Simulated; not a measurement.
# LiSn2, r2SCAN: a self-consistent calculation at fixed positions

Program: an electronic-structure code (development build), plane waves with its own PAW datasets. The cell is a known structure type with other elements put in, then strained and with its atoms displaced. It was generated, and needn't be a real material.

## Input

Lengths are in Å, energies in eV and positions fractional. Keys for the starting density, mixing and convergence are left out.

```yaml
crystal:
  lattice:
    - [0.062966, 3.354882, 3.36851]
    - [3.457804, -0.001595, 3.433071]
    - [3.436604, 3.398242, 0.019605]
  atoms:
    - { symbol: Li, position: [0.514168, 0.494675, 0.498389] }
    - { symbol: Sn, position: [0.971229, 0.032526, 0.99751] }
    - { symbol: Sn, position: [0.244262, 0.248679, 0.258577] }
kpoints:
  mp_grid: { grid: [5, 5, 5], shift: [0.0, 0.5, 0.5] }
magnetization:
  spin_polarized: false
scf:
  occupations: { method: cold, width: 0.0128 }
  lower_state_search: "off"
hamiltonian:
  pseudopotentials: { kind: paw }
  xc: r2scan
basis:
  ecutwfc: 500
```

## Result

- Free energy: -12282.3794 eV per cell, -4094.1265 eV per atom (its zero depends on the PAW datasets)
- Energy extrapolated to zero smearing: -12282.3794 eV per cell
- Valence electrons: 31
- k-points at the start of the run: 63
- Spin: not polarised

Electrons near each atom are the smooth valence density's integral over a sphere (radii in Å: Li 1.40, Sn 1.40). The spheres may overlap, only waves up to 11 Å⁻¹ are summed, and the values aren't ionic charges.

| Atom | Electrons |
|---|---|
| Li 1 | 2.54 |
| Sn 2 | 12.24 |
| Sn 3 | 12.33 |

Long-wave Fourier components of the smooth valence density, as its integral over the cell times exp(-iG·r), in electrons:

| h k l | d, Å | Re | Im |
|---|---|---|---|
| 0 1 0 | 3.953 | 7.74 | -12.1 |
| 1 1 1 | 3.950 | 7.96 | 10.0 |
| 0 0 1 | 3.921 | 7.29 | -9.79 |
| 1 0 0 | 3.854 | 7.97 | -7.88 |
| 0 1 1 | 3.415 | 1.74 | -1.19 |
| 1 1 0 | 3.390 | 1.89 | -0.73 |
| 1 0 1 | 3.377 | 1.71 | 1.73 |
| 1 2 1 | 2.436 | 14.7 | -1.42 |
| 1 1 2 | 2.416 | 14.7 | -0.42 |
| 0 1 -1 | 2.409 | 14.6 | -0.98 |
| 1 -1 0 | 2.386 | 14.0 | 2.40 |
| 2 1 1 | 2.377 | 14.4 | 1.06 |
| 1 0 -1 | 2.376 | 14.3 | 1.47 |
| 1 2 2 | 2.075 | 3.54 | -6.44 |

This state isn't known to be the ground state.
